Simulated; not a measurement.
# Hg9Ca3Rh3, PBE: a self-consistent calculation at fixed positions

Program: an electronic-structure code (development build), plane waves with its own PAW datasets. The cell is a slab in vacuum. It was generated, and needn't be a real material.

## Input

Lengths are in Å, energies in eV and positions fractional. Keys for the starting density, mixing and convergence are left out.

```yaml
crystal:
  lattice:
    - [6.365585, 0.0, 0.0]
    - [-3.053331, -5.248587, 0.0]
    - [0.0, 0.0, 23.94561941]
  atoms:
    - { symbol: Hg, position: [0.240537, 0.273012, 0.41648673] }
    - { symbol: Hg, position: [0.540083, 0.933899, 0.52265288] }
    - { symbol: Hg, position: [0.886299, 0.654519, 0.63609881] }
    - { symbol: Hg, position: [0.742579, 0.768131, 0.41260342] }
    - { symbol: Hg, position: [0.067576, 0.453504, 0.52312834] }
    - { symbol: Hg, position: [0.397575, 0.152364, 0.64502902] }
    - { symbol: Hg, position: [0.249095, 0.774626, 0.41451331] }
    - { symbol: Hg, position: [0.549857, 0.43984, 0.52601592] }
    - { symbol: Hg, position: [0.882141, 0.13503, 0.63895896] }
    - { symbol: Ca, position: [0.742647, 0.265155, 0.41396696] }
    - { symbol: Ca, position: [0.078346, 0.950903, 0.52427655] }
    - { symbol: Ca, position: [0.392247, 0.654062, 0.63705175] }
    - { symbol: Rh, position: [0.095206, 0.931097, 0.35497098] }
    - { symbol: Rh, position: [0.40661, 0.595402, 0.46831995] }
    - { symbol: Rh, position: [0.741419, 0.311222, 0.57851987] }
kpoints:
  mp_grid: { grid: [3, 4, 1], shift: [0.5, 0.5, 0.0] }
magnetization:
  spin_polarized: false
scf:
  occupations: { method: fermi_dirac }
  lower_state_search: "off"
hamiltonian:
  pseudopotentials: { kind: paw }
  xc: pbe
efield:
  axis: 3
  dipole_correction: true
  amplitude: -0.287
basis:
  ecutwfc: 420
```

## Result

- Free energy: -148959.6910 eV per cell, -9930.6461 eV per atom (its zero depends on the PAW datasets)
- Energy extrapolated to zero smearing: -148959.5289 eV per cell
- Valence electrons: 261
- k-points at the start of the run: 6
- Spin: not polarised

Electrons near each atom are the smooth valence density's integral over a sphere (radii in Å: Hg 1.40, Ca 1.40, Rh 1.40). The spheres may overlap, only waves up to 11 Å⁻¹ are summed, and the values aren't ionic charges.

| Atom | Electrons |
|---|---|
| Hg 1 | 19.42 |
| Hg 2 | 19.23 |
| Hg 3 | 18.88 |
| Hg 4 | 19.09 |
| Hg 5 | 19.28 |
| Hg 6 | 18.72 |
| Hg 7 | 19.37 |
| Hg 8 | 19.62 |
| Hg 9 | 18.91 |
| Ca 10 | 8.45 |
| Ca 11 | 8.52 |
| Ca 12 | 8.47 |
| Rh 13 | 16.81 |
| Rh 14 | 18.68 |
| Rh 15 | 17.92 |

Long-wave Fourier components of the smooth valence density, as its integral over the cell times exp(-iG·r), in electrons:

| h k l | d, Å | Re | Im |
|---|---|---|---|
| 0 0 1 | 23.946 | -214 | 19.6 |
| 0 0 2 | 11.973 | 104 | -18.4 |
| 0 0 3 | 7.982 | 0.77 | -4.29 |
| 0 0 4 | 5.986 | -48.3 | 28.0 |
| 1 0 0 | 5.502 | -5.45 | -4.70 |
| 1 -1 0 | 5.383 | 2.71 | -6.77 |
| 1 0 1 | 5.362 | -13.5 | -0.84 |
| 1 0 -1 | 5.362 | 35.8 | 9.40 |
| 1 -1 1 | 5.252 | 4.30 | -19.2 |
| 1 -1 -1 | 5.252 | -3.21 | 15.5 |
| 0 1 0 | 5.249 | -4.89 | 1.82 |
| 0 1 1 | 5.127 | 35.4 | -9.38 |
| 0 1 -1 | 5.127 | -11.3 | 4.72 |
| 1 0 2 | 5.000 | 14.0 | 0.92 |

This state isn't known to be the ground state.
